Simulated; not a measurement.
# OSC3SiH4, PBEsol: a self-consistent calculation at fixed positions

Program: an electronic-structure code (development build), plane waves with its own PAW datasets. The system is an isolated atom, molecule or cluster in a periodic box.

## Input

Lengths are in Å, energies in eV and positions fractional. Keys for the starting density, mixing and convergence are left out.

```yaml
crystal:
  lattice:
    - [14.770151, 0.0, 0.0]
    - [0.0, 16.353559, 0.0]
    - [0.0, 0.0, 15.44165]
  atoms:
    - { symbol: O, position: [0.539143963, 0.488985497, 0.384584138] }
    - { symbol: S, position: [0.605687955, 0.431254191, 0.453872648] }
    - { symbol: C, position: [0.528356575, 0.407857427, 0.536508281] }
    - { symbol: C, position: [0.516505956, 0.570673703, 0.412580019] }
    - { symbol: C, position: [0.484867577, 0.583133741, 0.495921572] }
    - { symbol: Si, position: [0.459460689, 0.48764668, 0.559780165] }
    - { symbol: H, position: [0.518244801, 0.356133373, 0.564941524] }
    - { symbol: H, position: [0.538246024, 0.620345271, 0.377164883] }
    - { symbol: H, position: [0.471478531, 0.643866627, 0.518822387] }
    - { symbol: H, position: [0.394312045, 0.485797814, 0.622835117] }
kpoints:
  mp_grid: { grid: [1, 1, 1], shift: [0.0, 0.0, 0.0] }
magnetization:
  spin_polarized: false
scf:
  occupations: { method: fermi_dirac }
  lower_state_search: "off"
hamiltonian:
  pseudopotentials: { kind: paw }
  xc: pbesol
basis:
  ecutwfc: 420
```

## Result

- Free energy: -2864.3172 eV per cell, -286.4317 eV per atom (its zero depends on the PAW datasets)
- Energy extrapolated to zero smearing: -2864.3162 eV per cell
- Valence electrons: 32
- k-points at the start of the run: 1
- Spin: not polarised

Electrons near each atom are the smooth valence density's integral over a sphere (radii in Å: O 0.95, S 1.32, C 1.06, Si 1.40, H 0.66). The spheres may overlap, only waves up to 11 Å⁻¹ are summed, and the values aren't ionic charges.

| Atom | Electrons |
|---|---|
| O 1 | 5.78 |
| S 2 | 5.76 |
| C 3 | 4.41 |
| C 4 | 4.60 |
| C 5 | 4.40 |
| Si 6 | 4.35 |
| H 7 | 1.02 |
| H 8 | 0.94 |
| H 9 | 0.87 |
| H 10 | 0.77 |

Long-wave Fourier components of the smooth valence density, as its integral over the cell times exp(-iG·r), in electrons:

| h k l | d, Å | Re | Im |
|---|---|---|---|
| 0 1 0 | 16.354 | -28.2 | -1.17 |
| 0 0 1 | 15.442 | -27.9 | -5.03 |
| 1 0 0 | 14.770 | -29.2 | 4.42 |
| 0 1 1 | 11.227 | 25.6 | 5.89 |
| 0 1 -1 | 11.227 | 23.2 | -3.60 |
| 1 1 0 | 10.961 | 27.6 | -3.29 |
| 1 -1 0 | 10.961 | 23.9 | -4.46 |
| 1 0 1 | 10.674 | 28.2 | 0.78 |
| 1 0 -1 | 10.674 | 22.6 | -8.55 |
| 1 1 1 | 8.938 | -28.0 | -1.87 |
| 1 1 -1 | 8.938 | -20.1 | 7.47 |
| 1 -1 1 | 8.938 | -21.8 | -0.19 |
| 1 -1 -1 | 8.938 | -19.1 | 8.21 |
| 0 2 0 | 8.177 | 18.8 | 2.05 |

This state isn't known to be the ground state.
